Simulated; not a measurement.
# F2Se2Cl2, PBE: a self-consistent calculation at fixed positions

Program: an electronic-structure code (development build), plane waves with its own PAW datasets. The cell is a known structure type with other elements put in, then strained and with its atoms displaced. It was generated, and needn't be a real material.

## Input

Lengths are in Å, energies in eV and positions fractional. Keys for the starting density, mixing and convergence are left out.

```yaml
crystal:
  lattice:
    - [4.115809, -0.073605, 0.012017]
    - [-0.073605, 4.075646, -0.022073]
    - [0.020916, -0.038417, 6.881162]
  atoms:
    - { symbol: F, position: [0.703309, 0.24892, 0.045087] }
    - { symbol: F, position: [0.336661, 0.835817, 0.98487] }
    - { symbol: Se, position: [0.218694, 0.167034, 0.632517] }
    - { symbol: Se, position: [0.818735, 0.725987, 0.37858] }
    - { symbol: Cl, position: [0.26795, 0.215616, 0.229755] }
    - { symbol: Cl, position: [0.755183, 0.80794, 0.72211] }
kpoints:
  mp_grid: { grid: [5, 5, 3], shift: [0.0, 0.0, 0.5] }
magnetization:
  spin_polarized: false
scf:
  occupations: { method: fermi_dirac, width: 0.0719 }
  lower_state_search: "off"
hamiltonian:
  pseudopotentials: { kind: paw }
  xc: pbe
basis:
  ecutwfc: 420
```

## Result

- Free energy: -14705.6949 eV per cell, -2450.9492 eV per atom (its zero depends on the PAW datasets)
- Energy extrapolated to zero smearing: -14705.6486 eV per cell
- Valence electrons: 60
- k-points at the start of the run: 38
- Spin: not polarised

Electrons near each atom are the smooth valence density's integral over a sphere (radii in Å: F 0.96, Se 1.40, Cl 1.28). The spheres may overlap, only waves up to 11 Å⁻¹ are summed, and the values aren't ionic charges.

| Atom | Electrons |
|---|---|
| F 1 | 6.52 |
| F 2 | 6.52 |
| Se 3 | 14.53 |
| Se 4 | 14.52 |
| Cl 5 | 5.89 |
| Cl 6 | 6.04 |

Long-wave Fourier components of the smooth valence density, as its integral over the cell times exp(-iG·r), in electrons:

| h k l | d, Å | Re | Im |
|---|---|---|---|
| 0 0 1 | 6.881 | -7.37 | -0.62 |
| 1 0 0 | 4.114 | 2.41 | -0.37 |
| 0 1 0 | 4.074 | 10.2 | 0.51 |
| 1 0 1 | 3.540 | -0.01 | -1.64 |
| 1 0 -1 | 3.522 | -19.7 | 0.16 |
| 0 1 -1 | 3.522 | -5.58 | -9.65 |
| 0 1 1 | 3.489 | 5.83 | 3.01 |
| 0 0 2 | 3.440 | 2.59 | -4.24 |
| 1 -1 0 | 2.948 | 14.3 | -10.6 |
| 1 1 0 | 2.844 | -16.1 | -6.21 |
| 1 -1 1 | 2.721 | -26.0 | 6.65 |
| 1 -1 -1 | 2.698 | -18.7 | 2.47 |
| 1 0 2 | 2.647 | -18.3 | 3.69 |
| 0 1 -2 | 2.643 | 22.0 | 7.92 |

This state isn't known to be the ground state.
